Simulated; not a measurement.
# Mn2Ca2Ge2ErNi2Si2, r2SCAN: a self-consistent calculation at fixed positions

Program: an electronic-structure code (development build), plane waves with its own PAW datasets. The cell is a stack of two films. It was generated, and needn't be a real material.

## Input

Lengths are in Å, energies in eV and positions fractional. Keys for the starting density, mixing and convergence are left out.

```yaml
crystal:
  lattice:
    - [3.93604, 0.039083, 0.058135]
    - [0.039083, 3.98792, 0.064096]
    - [0.183944, 0.202806, 12.927048]
  atoms:
    - { symbol: Mn, position: [0.958526, 0.345895, 0.286612] }
    - { symbol: Mn, position: [0.375887, 0.874811, 0.297423] }
    - { symbol: Ca, position: [0.405642, 0.340723, 0.079214] }
    - { symbol: Ca, position: [0.930833, 0.888714, 0.500043] }
    - { symbol: Ge, position: [0.399833, 0.342686, 0.44424] }
    - { symbol: Ge, position: [0.93633, 0.945812, 0.152039] }
    - { symbol: Er, position: [0.008439, 0.762016, 0.752551] }
    - { symbol: Ni, position: [0.032202, 0.225022, 0.939804] }
    - { symbol: Ni, position: [0.549945, 0.735639, 0.932776] }
    - { symbol: Si, position: [0.521147, 0.186588, 0.869567] }
    - { symbol: Si, position: [0.500905, 0.188461, 0.67967] }
kpoints:
  mp_grid: { grid: [5, 5, 2], shift: [0.0, 0.0, 0.0] }
magnetization:
  spin_polarized: false
scf:
  occupations: { method: fermi_dirac }
  lower_state_search: "off"
hamiltonian:
  pseudopotentials: { kind: paw }
  xc: r2scan
basis:
  ecutwfc: 500
```

## Result

- Free energy: -45120.2122 eV per cell, -4101.8375 eV per atom (its zero depends on the PAW datasets)
- Energy extrapolated to zero smearing: -45119.8907 eV per cell
- Valence electrons: 144
- k-points at the start of the run: 26
- Spin: not polarised

Electrons near each atom are the smooth valence density's integral over a sphere (radii in Å: Mn 1.40, Ca 1.40, Ge 1.40, Er 1.40, Ni 1.38, Si 1.40). The spheres may overlap, only waves up to 11 Å⁻¹ are summed, and the values aren't ionic charges.

| Atom | Electrons |
|---|---|
| Mn 1 | 14.33 |
| Mn 2 | 14.27 |
| Ca 3 | 8.82 |
| Ca 4 | 8.55 |
| Ge 5 | 12.96 |
| Ge 6 | 13.04 |
| Er 7 | 20.04 |
| Ni 8 | 17.90 |
| Ni 9 | 17.96 |
| Si 10 | 4.43 |
| Si 11 | 3.29 |

Long-wave Fourier components of the smooth valence density, as its integral over the cell times exp(-iG·r), in electrons:

| h k l | d, Å | Re | Im |
|---|---|---|---|
| 0 0 1 | 12.918 | 20.2 | -7.43 |
| 0 0 2 | 6.459 | -3.46 | 28.4 |
| 0 0 3 | 4.306 | 5.00 | 9.37 |
| 0 1 0 | 3.986 | 11.5 | 4.85 |
| 1 0 0 | 3.934 | 18.1 | -7.56 |
| 0 1 1 | 3.843 | -15.3 | -2.41 |
| 1 0 1 | 3.794 | -2.10 | 13.1 |
| 0 1 -1 | 3.776 | 22.2 | 4.27 |
| 1 0 -1 | 3.734 | 9.13 | -1.76 |
| 0 1 2 | 3.441 | -3.59 | -28.2 |
| 1 0 2 | 3.403 | -16.8 | -9.81 |
| 0 1 -2 | 3.345 | -9.19 | -12.6 |
| 1 0 -2 | 3.318 | -29.5 | 10.3 |
| 0 0 4 | 3.229 | 20.6 | 20.7 |

This state isn't known to be the ground state.
